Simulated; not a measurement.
# Se4Na6Au2, PBE: a self-consistent calculation at fixed positions

Program: an electronic-structure code (development build), plane waves with its own PAW datasets. The cell is a known structure type with other elements put in, at an estimated volume. It was generated, and needn't be a real material. It carries a charge of -2 e.

## Input

Lengths are in Å, energies in eV and positions fractional. Keys for the starting density, mixing and convergence are left out.

```yaml
crystal:
  lattice:
    - [3.955068, 2.283459, 5.766658]
    - [-3.955068, 2.283459, 5.766658]
    - [0.0, -4.566918, 5.766658]
  atoms:
    - { symbol: Se, position: [0.138, 0.138, 0.138] }
    - { symbol: Se, position: [0.362, 0.362, 0.362] }
    - { symbol: Se, position: [0.862, 0.862, 0.862] }
    - { symbol: Se, position: [0.638, 0.638, 0.638] }
    - { symbol: Na, position: [0.97, 0.53, 0.25] }
    - { symbol: Na, position: [0.25, 0.97, 0.53] }
    - { symbol: Na, position: [0.53, 0.25, 0.97] }
    - { symbol: Na, position: [0.03, 0.47, 0.75] }
    - { symbol: Na, position: [0.75, 0.03, 0.47] }
    - { symbol: Na, position: [0.47, 0.75, 0.03] }
    - { symbol: Au, position: [0.0, 0.0, 0.0] }
    - { symbol: Au, position: [0.5, 0.5, 0.5] }
kpoints:
  mp_grid: { grid: [3, 3, 3], shift: [0.0, 0.0, 0.0] }
magnetization:
  spin_polarized: false
scf:
  occupations: { method: fermi_dirac, width: 0.0187 }
  lower_state_search: "off"
hamiltonian:
  pseudopotentials: { kind: paw }
  xc: pbe
total_charge: -2
basis:
  ecutwfc: 420
```

## Result

- Free energy: -57089.0449 eV per cell, -4757.4204 eV per atom (its zero depends on the PAW datasets)
- Energy extrapolated to zero smearing: -57089.0372 eV per cell
- Valence electrons: 158
- k-points at the start of the run: 6
- Spin: not polarised

Electrons near each atom are the smooth valence density's integral over a sphere (radii in Å: Se 1.40, Na 1.40, Au 1.40). The spheres may overlap, only waves up to 11 Å⁻¹ are summed, and the values aren't ionic charges.

| Atom | Electrons |
|---|---|
| Se 1 | 15.21 |
| Se 2 | 15.21 |
| Se 3 | 15.21 |
| Se 4 | 15.21 |
| Na 5 | 8.31 |
| Na 6 | 8.31 |
| Na 7 | 8.31 |
| Na 8 | 8.31 |
| Na 9 | 8.31 |
| Na 10 | 8.31 |
| Au 11 | 18.03 |
| Au 12 | 18.03 |

Long-wave Fourier components of the smooth valence density, as the integral over the cell of the density times exp(-iG·r), in electrons:

| h k l | d, Å | Re | Im |
|---|---|---|---|
| 0 1 1 | 5.370 | 13.3 | 0.00 |
| 1 0 1 | 5.370 | 13.3 | 0.00 |
| 1 1 0 | 5.370 | 13.3 | 0.00 |
| 0 1 -1 | 3.955 | 60.1 | 0.00 |
| 1 0 -1 | 3.955 | 60.1 | 0.00 |
| 1 -1 0 | 3.955 | 60.1 | 0.00 |
| 1 1 2 | 3.657 | -10.3 | 0.00 |
| 1 2 1 | 3.657 | -10.3 | 0.00 |
| 2 1 1 | 3.657 | -10.3 | 0.00 |
| 0 1 2 | 3.262 | 32.0 | 0.00 |
| 0 2 1 | 3.262 | -32.0 | 0.00 |
| 1 0 2 | 3.262 | -32.0 | 0.00 |
| 1 2 0 | 3.262 | 32.0 | 0.00 |
| 2 0 1 | 3.262 | 32.0 | 0.00 |

This state isn't known to be the ground state.
